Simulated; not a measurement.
# InSb, a composed functional: a self-consistent calculation at fixed positions

Program: an electronic-structure code (development build), plane waves with its own PAW datasets. The cell is a known structure type with other elements put in, at an estimated volume. It was generated, and needn't be a real material.

## Input

Lengths are in Å, energies in eV and positions fractional. Keys for the starting density, mixing and convergence are left out.

```yaml
crystal:
  lattice:
    - [0.0, 3.208181, 3.208181]
    - [3.208181, 0.0, 3.208181]
    - [3.208181, 3.208181, 0.0]
  atoms:
    - { symbol: In, position: [0.0, 0.0, 0.0] }
    - { symbol: Sb, position: [0.25, 0.25, 0.25] }
kpoints:
  mp_grid: { grid: [3, 3, 3], shift: [0, 0, 0] }
magnetization:
  spin_polarized: false
scf:
  occupations: { method: cold, width: 0.034 }
hamiltonian:
  pseudopotentials: { kind: paw }
  xc:
    exchange: pbe
    correlation: pbe
    exx: { coeff: 0.135, omega: 0.245 }
basis:
  ecutwfc: 420
```

## Result

The hybrid ran on the mesh above. Its free energy and density were then corrected to a 5×5×5 mesh, by adding the change that a PBE run showed between the two meshes.

- Free energy: -12086.9520 eV per cell, -6043.4760 eV per atom (its zero depends on the PAW datasets)
- Valence electrons: 28
- k-points at the start of the run: 4
- Spin: not polarised

Electrons near each atom are the smooth valence density's integral over a sphere (radii in Å: In 1.40, Sb 1.40). The spheres may overlap, only waves up to 11 Å⁻¹ are summed, and the values aren't ionic charges.

| Atom | Electrons |
|---|---|
| In 1 | 11.52 |
| Sb 2 | 13.25 |

Long-wave Fourier components of the smooth valence density, as its integral over the cell times exp(-iG·r), in electrons:

| h k l | d, Å | Re | Im |
|---|---|---|---|
| 0 0 1 | 3.704 | 8.85 | -10.4 |
| 0 1 0 | 3.704 | 8.85 | -10.4 |
| 1 0 0 | 3.704 | 8.85 | -10.4 |
| 1 1 1 | 3.704 | 8.85 | 10.4 |
| 0 1 1 | 3.208 | -1.41 | 0.00 |
| 1 0 1 | 3.208 | -1.41 | 0.00 |
| 1 1 0 | 3.208 | -1.41 | 0.00 |
| 0 1 -1 | 2.268 | 12.4 | 0.00 |
| 1 0 -1 | 2.268 | 12.4 | 0.00 |
| 1 1 2 | 2.268 | 12.4 | 0.00 |
| 1 2 1 | 2.268 | 12.4 | 0.00 |
| 1 -1 0 | 2.268 | 12.4 | 0.00 |
| 2 1 1 | 2.268 | 12.4 | 0.00 |
| 0 1 2 | 1.935 | 4.47 | 5.54 |

This state isn't known to be the ground state.
